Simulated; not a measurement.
# ICa2P, PBEsol: a self-consistent calculation at fixed positions

Program: an electronic-structure code (development build), plane waves with its own PAW datasets. The cell is a crystal's, with a point defect. It was generated, and needn't be a real material.

## Input

Lengths are in Å, energies in eV and positions fractional. Keys for the starting density, mixing and convergence are left out.

```yaml
crystal:
  lattice:
    - [4.311571, -0.038164, 0.061939]
    - [-2.188836, 3.717793, 0.012299]
    - [-2.060505, 1.337728, 7.406661]
  atoms:
    - { symbol: I, position: [0.164837, 0.791157, 0.674145] }
    - { symbol: Ca, position: [0.746225, 0.174718, 0.308314] }
    - { symbol: Ca, position: [0.037218, 0.005422, 0.999846] }
    - { symbol: P, position: [0.548555, 0.54932, 0.518058] }
kpoints:
  mp_grid: { grid: [5, 5, 3], shift: [0.5, 0.5, 0.0] }
magnetization:
  spin_polarized: false
scf:
  occupations: { method: fermi_dirac, width: 0.0151 }
  lower_state_search: "off"
hamiltonian:
  pseudopotentials: { kind: paw }
  xc: pbesol
basis:
  ecutwfc: 420
```

## Result

- Free energy: -11758.7202 eV per cell, -2939.6800 eV per atom (its zero depends on the PAW datasets)
- Energy extrapolated to zero smearing: -11758.7185 eV per cell
- Valence electrons: 42
- k-points at the start of the run: 38
- Spin: not polarised

Electrons near each atom are the smooth valence density's integral over a sphere (radii in Å: I 1.40, Ca 1.40, P 1.39). The spheres may overlap, only waves up to 11 Å⁻¹ are summed, and the values aren't ionic charges.

| Atom | Electrons |
|---|---|
| I 1 | 15.14 |
| Ca 2 | 8.55 |
| Ca 3 | 8.37 |
| P 4 | 4.55 |

Long-wave Fourier components of the smooth valence density, as the integral over the cell of the density times exp(-iG·r), in electrons:

| h k l | d, Å | Re | Im |
|---|---|---|---|
| 0 0 1 | 7.419 | -5.71 | 5.91 |
| 0 0 2 | 3.710 | -2.67 | -5.74 |
| 1 -1 -1 | 3.693 | -0.57 | 3.08 |
| 1 0 0 | 3.666 | 9.51 | -4.26 |
| 0 1 0 | 3.634 | 9.82 | 6.14 |
| 1 -1 0 | 3.571 | -5.17 | -6.64 |
| 0 1 1 | 3.534 | -8.94 | -4.30 |
| 1 0 -1 | 3.468 | -8.70 | -5.11 |
| 1 0 1 | 3.131 | 18.5 | 4.78 |
| 1 -1 -2 | 3.093 | 23.0 | -0.75 |
| 0 1 -1 | 3.047 | 18.6 | -3.30 |
| 1 -1 1 | 2.889 | 16.9 | -0.10 |
| 0 1 2 | 2.878 | 11.6 | -1.55 |
| 1 0 -2 | 2.793 | 11.1 | 3.75 |

This state isn't known to be the ground state.
